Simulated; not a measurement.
# Ag2Ge2Ca, PBE: a self-consistent calculation at fixed positions

Program: an electronic-structure code (development build), plane waves with its own PAW datasets. The cell matches entry 7209366 of the Crystallography Open Database, at 1.001 times its volume per atom.

## Input

Lengths are in Å, energies in eV and positions fractional. Keys for the starting density, mixing and convergence are left out.

```yaml
crystal:
  lattice:
    - [0.0, 4.331915, 0.0]
    - [4.331915, 0.0, 0.0]
    - [2.165958, 2.165958, -5.467417]
  atoms:
    - { symbol: Ag, position: [0.75, 0.25, 0.5] }
    - { symbol: Ag, position: [0.25, 0.75, 0.5] }
    - { symbol: Ge, position: [0.389, 0.389, 0.222] }
    - { symbol: Ge, position: [0.611, 0.611, 0.778] }
    - { symbol: Ca, position: [0.0, 0.0, 0.0] }
kpoints:
  mp_grid: { grid: [5, 5, 4], shift: [0.5, 0.5, 0.5] }
magnetization:
  spin_polarized: false
scf:
  occupations: { method: fermi_dirac }
  lower_state_search: "off"
hamiltonian:
  pseudopotentials: { kind: paw }
  xc: pbe
basis:
  ecutwfc: 420
```

## Result

- Free energy: -25589.4820 eV per cell, -5117.8964 eV per atom (its zero depends on the PAW datasets)
- Energy extrapolated to zero smearing: -25589.4509 eV per cell
- Valence electrons: 76
- k-points at the start of the run: 30
- Spin: not polarised

Electrons near each atom are the smooth valence density's integral over a sphere (radii in Å: Ag 1.40, Ge 1.40, Ca 1.40). The spheres may overlap, only waves up to 11 Å⁻¹ are summed, and the values aren't ionic charges.

| Atom | Electrons |
|---|---|
| Ag 1 | 18.16 |
| Ag 2 | 18.16 |
| Ge 3 | 13.05 |
| Ge 4 | 13.05 |
| Ca 5 | 8.40 |

Long-wave Fourier components of the smooth valence density, as its integral over the cell times exp(-iG·r), in electrons:

| h k l | d, Å | Re | Im |
|---|---|---|---|
| 0 0 1 | 5.467 | -20.9 | 0.00 |
| 0 1 0 | 4.027 | -10.2 | 0.00 |
| 0 1 1 | 4.027 | -10.3 | 0.00 |
| 1 0 0 | 4.027 | -10.2 | 0.00 |
| 1 0 1 | 4.027 | -10.3 | 0.00 |
| 1 -1 0 | 3.063 | -0.44 | 0.00 |
| 1 1 1 | 3.063 | -0.44 | 0.00 |
| 0 1 2 | 2.789 | 14.4 | 0.00 |
| 1 0 2 | 2.789 | 14.4 | 0.00 |
| 0 1 -1 | 2.789 | 14.4 | 0.00 |
| 1 0 -1 | 2.789 | 14.4 | 0.00 |
| 0 0 2 | 2.734 | 11.4 | 0.00 |
| 1 -1 1 | 2.672 | 31.2 | 0.00 |
| 1 -1 -1 | 2.672 | 31.2 | 0.00 |

This state isn't known to be the ground state.
